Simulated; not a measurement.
# Sn2Cd2S8Li4, PBE: a self-consistent calculation at fixed positions

Program: an electronic-structure code (development build), plane waves with its own PAW datasets. The cell is strained, with displaced atoms. It was generated, and needn't be a real material.

## Input

Lengths are in Å, energies in eV and positions fractional. Keys for the starting density, mixing and convergence are left out.

```yaml
crystal:
  lattice:
    - [7.941166, 8.0e-06, 0.0]
    - [7.0e-06, 6.955845, 1.1e-05]
    - [0.0, 1.0e-05, 6.476918]
  atoms:
    - { symbol: Sn, position: [0.513866, 0.1661, 0.810302] }
    - { symbol: Sn, position: [0.989981, 0.828804, 0.311038] }
    - { symbol: Cd, position: [0.496511, 0.831486, 0.296764] }
    - { symbol: Cd, position: [0.002702, 0.175217, 0.809469] }
    - { symbol: S, position: [0.490248, 0.194243, 0.182965] }
    - { symbol: S, position: [0.014911, 0.801626, 0.67647] }
    - { symbol: S, position: [0.506293, 0.849252, 0.697424] }
    - { symbol: S, position: [0.993024, 0.137847, 0.21293] }
    - { symbol: S, position: [0.265164, 0.338095, 0.671818] }
    - { symbol: S, position: [0.254211, 0.641296, 0.181398] }
    - { symbol: S, position: [0.745728, 0.330254, 0.687538] }
    - { symbol: S, position: [0.760293, 0.664052, 0.195325] }
    - { symbol: Li, position: [0.231481, 0.300938, 0.292562] }
    - { symbol: Li, position: [0.25762, 0.661706, 0.800407] }
    - { symbol: Li, position: [0.741753, 0.337521, 0.298753] }
    - { symbol: Li, position: [0.760213, 0.678672, 0.790613] }
kpoints:
  mp_grid: { grid: [3, 3, 3], shift: [0.0, 0.5, 0.0] }
magnetization:
  spin_polarized: false
scf:
  occupations: { method: fermi_dirac }
  lower_state_search: "off"
hamiltonian:
  pseudopotentials: { kind: paw }
  xc: pbe
basis:
  ecutwfc: 420
```

## Result

- Free energy: -36605.5890 eV per cell, -2287.8493 eV per atom (its zero depends on the PAW datasets)
- Energy extrapolated to zero smearing: -36605.5890 eV per cell
- Valence electrons: 128
- k-points at the start of the run: 14
- Spin: not polarised

Electrons near each atom are the smooth valence density's integral over a sphere (radii in Å: Sn 1.40, Cd 1.40, S 1.32, Li 1.40). The spheres may overlap, only waves up to 11 Å⁻¹ are summed, and the values aren't ionic charges.

| Atom | Electrons |
|---|---|
| Sn 1 | 12.45 |
| Sn 2 | 12.51 |
| Cd 3 | 18.76 |
| Cd 4 | 18.71 |
| S 5 | 5.37 |
| S 6 | 5.39 |
| S 7 | 5.42 |
| S 8 | 5.49 |
| S 9 | 5.34 |
| S 10 | 5.31 |
| S 11 | 5.45 |
| S 12 | 5.47 |
| Li 13 | 3.03 |
| Li 14 | 2.94 |
| Li 15 | 2.88 |
| Li 16 | 2.84 |

Long-wave Fourier components of the smooth valence density, as the integral over the cell of the density times exp(-iG·r), in electrons:

| h k l | d, Å | Re | Im |
|---|---|---|---|
| 1 0 0 | 7.941 | -0.25 | 0.71 |
| 0 1 0 | 6.956 | 23.2 | -0.44 |
| 0 0 1 | 6.477 | 0.11 | -0.89 |
| 1 1 0 | 5.232 | -0.71 | -7.76 |
| 1 -1 0 | 5.232 | -0.44 | 9.80 |
| 1 0 -1 | 5.019 | 2.12 | -10.4 |
| 1 0 1 | 5.019 | 1.51 | 10.3 |
| 0 1 1 | 4.740 | 36.8 | -14.5 |
| 0 1 -1 | 4.740 | -36.4 | -13.3 |
| 1 1 1 | 4.070 | 1.30 | 3.99 |
| 1 -1 -1 | 4.070 | 0.94 | 0.26 |
| 1 1 -1 | 4.070 | 2.52 | -5.42 |
| 1 -1 1 | 4.070 | 0.45 | 2.98 |
| 2 0 0 | 3.971 | 41.8 | 0.47 |

This state isn't known to be the ground state.
